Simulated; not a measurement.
# CuLa, a composed functional: a self-consistent calculation at fixed positions

Program: an electronic-structure code (development build), plane waves with its own PAW datasets. The cell is a known structure type with other elements put in, at an estimated volume. It was generated, and needn't be a real material.

## Input

Lengths are in Å, energies in eV and positions fractional. Keys for the starting density, mixing and convergence are left out.

```yaml
crystal:
  lattice:
    - [3.58386, 0.0, 0.0]
    - [0.0, 3.58386, 0.0]
    - [0.0, 0.0, 3.58386]
  atoms:
    - { symbol: Cu, position: [0.0, 0.0, 0.0] }
    - { symbol: La, position: [0.5, 0.5, 0.5] }
kpoints:
  mp_grid: { grid: [5, 5, 5], shift: [0.0, 0.0, 0.0] }
magnetization:
  spin_polarized: false
scf:
  occupations: { method: fermi_dirac }
  lower_state_search: "off"
hamiltonian:
  pseudopotentials: { kind: paw }
  xc: { exchange: r2scan, correlation: pbesol }
basis:
  ecutwfc: 500
```

## Result

- Free energy: -12910.8658 eV per cell, -6455.4329 eV per atom (its zero depends on the PAW datasets)
- Energy extrapolated to zero smearing: -12910.8340 eV per cell
- Valence electrons: 30
- k-points at the start of the run: 10
- Spin: not polarised

Electrons near each atom are the smooth valence density's integral over a sphere (radii in Å: Cu 1.40, La 1.40). The spheres may overlap, only waves up to 11 Å⁻¹ are summed, and the values aren't ionic charges.

| Atom | Electrons |
|---|---|
| Cu 1 | 18.49 |
| La 2 | 8.35 |

Long-wave Fourier components of the smooth valence density, as the integral over the cell of the density times exp(-iG·r), in electrons:

| h k l | d, Å | Re | Im |
|---|---|---|---|
| 0 0 1 | 3.584 | 10.6 | 0.00 |
| 0 1 0 | 3.584 | 10.6 | 0.00 |
| 1 0 0 | 3.584 | 10.6 | 0.00 |
| 0 1 1 | 2.534 | 16.2 | 0.00 |
| 0 1 -1 | 2.534 | 16.2 | 0.00 |
| 1 0 1 | 2.534 | 16.2 | 0.00 |
| 1 0 -1 | 2.534 | 16.2 | 0.00 |
| 1 1 0 | 2.534 | 16.2 | 0.00 |
| 1 -1 0 | 2.534 | 16.2 | 0.00 |
| 1 1 1 | 2.069 | 9.90 | 0.00 |
| 1 1 -1 | 2.069 | 9.90 | 0.00 |
| 1 -1 1 | 2.069 | 9.90 | 0.00 |
| 1 -1 -1 | 2.069 | 9.90 | 0.00 |
| 0 0 2 | 1.792 | 11.1 | 0.00 |

This state isn't known to be the ground state.
